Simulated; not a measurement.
# BaYb2NiO5, a composed functional: a self-consistent calculation at fixed positions

Program: an electronic-structure code (development build), plane waves with its own PAW datasets. The cell is strained, with displaced atoms. It was generated, and needn't be a real material.

## Input

Lengths are in Å, energies in eV and positions fractional. Keys for the starting density, mixing and convergence are left out.

```yaml
crystal:
  lattice:
    - [0.016081, 5.791654, -0.024796]
    - [3.825928, 0.010553, 0.018305]
    - [1.894023, 2.925088, -5.66901]
  atoms:
    - { symbol: Ba, position: [0.521065, 0.489111, 0.013832] }
    - { symbol: Yb, position: [0.20704, 0.698815, 0.592577] }
    - { symbol: Yb, position: [0.821981, 0.273657, 0.410139] }
    - { symbol: Ni, position: [0.998677, 0.994595, 0.988154] }
    - { symbol: O, position: [0.357193, 0.13344, 0.713883] }
    - { symbol: O, position: [0.91815, 0.12096, 0.709641] }
    - { symbol: O, position: [0.614849, 0.886466, 0.303253] }
    - { symbol: O, position: [0.09021, 0.892928, 0.284701] }
    - { symbol: O, position: [0.007479, 0.497077, 0.998723] }
kpoints:
  mp_grid: { grid: [4, 5, 3], shift: [0.5, 0.5, 0.0] }
magnetization:
  spin_polarized: false
scf:
  occupations: { method: fermi_dirac }
  lower_state_search: "off"
hamiltonian:
  pseudopotentials: { kind: paw }
  xc:
    exchange: { pbe: { weight: 1.0, kappa: 0.842, mu: 0.2315 } }
    correlation: lda
basis:
  ecutwfc: 420
```

## Result

- Free energy: -42580.2468 eV per cell, -4731.1385 eV per atom (its zero depends on the PAW datasets)
- Energy extrapolated to zero smearing: -42580.0117 eV per cell
- Valence electrons: 106
- k-points at the start of the run: 30
- Spin: not polarised

Electrons near each atom are the smooth valence density's integral over a sphere (radii in Å: Ba 1.40, Yb 1.40, Ni 1.38, O 0.95). The spheres may overlap, only waves up to 11 Å⁻¹ are summed, and the values aren't ionic charges.

| Atom | Electrons |
|---|---|
| Ba 1 | 7.40 |
| Yb 2 | 22.16 |
| Yb 3 | 22.17 |
| Ni 4 | 18.06 |
| O 5 | 5.67 |
| O 6 | 5.72 |
| O 7 | 5.68 |
| O 8 | 5.69 |
| O 9 | 5.78 |

Long-wave Fourier components of the smooth valence density, as its integral over the cell times exp(-iG·r), in electrons:

| h k l | d, Å | Re | Im |
|---|---|---|---|
| 0 0 1 | 5.665 | -12.1 | 1.05 |
| 1 0 1 | 5.175 | 25.8 | 2.09 |
| 1 0 0 | 5.139 | 31.4 | -1.52 |
| 0 1 0 | 3.635 | 11.4 | -1.42 |
| 0 1 1 | 3.614 | 2.30 | -0.12 |
| 1 1 1 | 3.200 | -19.0 | 1.54 |
| 1 -1 0 | 3.184 | -17.4 | 5.21 |
| 1 0 2 | 3.176 | -12.3 | 5.67 |
| 1 0 -1 | 3.151 | -14.3 | 0.45 |
| 2 0 1 | 2.896 | 34.7 | -7.04 |
| 0 0 2 | 2.833 | 18.3 | 1.80 |
| 1 -1 1 | 2.791 | 39.0 | -4.71 |
| 1 1 0 | 2.791 | 37.5 | -0.45 |
| 1 1 2 | 2.783 | 37.0 | 0.92 |

This state isn't known to be the ground state.
